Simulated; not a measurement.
# Tb2Cu2Sb4, PBE: a self-consistent calculation at fixed positions

Program: an electronic-structure code (development build), plane waves with its own PAW datasets. The cell is strained, with displaced atoms. It was generated, and needn't be a real material.

## Input

Lengths are in Å, energies in eV and positions fractional. Keys for the starting density, mixing and convergence are left out.

```yaml
crystal:
  lattice:
    - [4.363088, -0.034988, 0.001127]
    - [-0.034988, 4.058012, 0.057321]
    - [0.002618, 0.133164, 10.118363]
  atoms:
    - { symbol: Tb, position: [0.25937, 0.260731, 0.752507] }
    - { symbol: Tb, position: [0.761029, 0.764619, 0.252632] }
    - { symbol: Cu, position: [0.736403, 0.246427, 0.004288] }
    - { symbol: Cu, position: [0.237685, 0.758124, 0.014303] }
    - { symbol: Sb, position: [0.766274, 0.250219, 0.5013] }
    - { symbol: Sb, position: [0.258469, 0.72378, 0.507101] }
    - { symbol: Sb, position: [0.235248, 0.248081, 0.161131] }
    - { symbol: Sb, position: [0.735776, 0.717337, 0.840449] }
kpoints:
  mp_grid: { grid: [4, 5, 2], shift: [0.0, 0.0, 0.5] }
magnetization:
  spin_polarized: false
scf:
  occupations: { method: fermi_dirac }
  lower_state_search: "off"
hamiltonian:
  pseudopotentials: { kind: paw }
  xc: pbe
basis:
  ecutwfc: 420
```

## Result

- Free energy: -59070.2194 eV per cell, -7383.7774 eV per atom (its zero depends on the PAW datasets)
- Energy extrapolated to zero smearing: -59069.4046 eV per cell
- Valence electrons: 136
- k-points at the start of the run: 20
- Spin: not polarised

Electrons near each atom are the smooth valence density's integral over a sphere (radii in Å: Tb 1.40, Cu 1.40, Sb 1.40). The spheres may overlap, only waves up to 11 Å⁻¹ are summed, and the values aren't ionic charges.

| Atom | Electrons |
|---|---|
| Tb 1 | 16.91 |
| Tb 2 | 16.91 |
| Cu 3 | 18.59 |
| Cu 4 | 18.60 |
| Sb 5 | 13.17 |
| Sb 6 | 13.18 |
| Sb 7 | 13.37 |
| Sb 8 | 13.27 |

Long-wave Fourier components of the smooth valence density, as its integral over the cell times exp(-iG·r), in electrons:

| h k l | d, Å | Re | Im |
|---|---|---|---|
| 0 0 1 | 10.116 | 23.7 | -1.48 |
| 0 0 2 | 5.058 | 16.6 | -4.16 |
| 1 0 0 | 4.363 | 0.61 | -0.06 |
| 0 1 0 | 4.056 | -2.38 | -0.42 |
| 1 0 1 | 4.007 | 8.26 | -3.86 |
| 1 0 -1 | 4.005 | -9.63 | 3.32 |
| 0 1 1 | 3.801 | 11.8 | -4.67 |
| 0 1 -1 | 3.730 | -8.17 | 3.85 |
| 0 0 3 | 3.372 | -8.55 | -3.52 |
| 1 0 2 | 3.305 | -19.7 | -1.31 |
| 1 0 -2 | 3.302 | 20.1 | 2.10 |
| 0 1 2 | 3.207 | -14.2 | -1.97 |
| 0 1 -2 | 3.123 | 13.9 | 1.69 |
| 1 -1 0 | 2.996 | -5.61 | 0.09 |

This state isn't known to be the ground state.
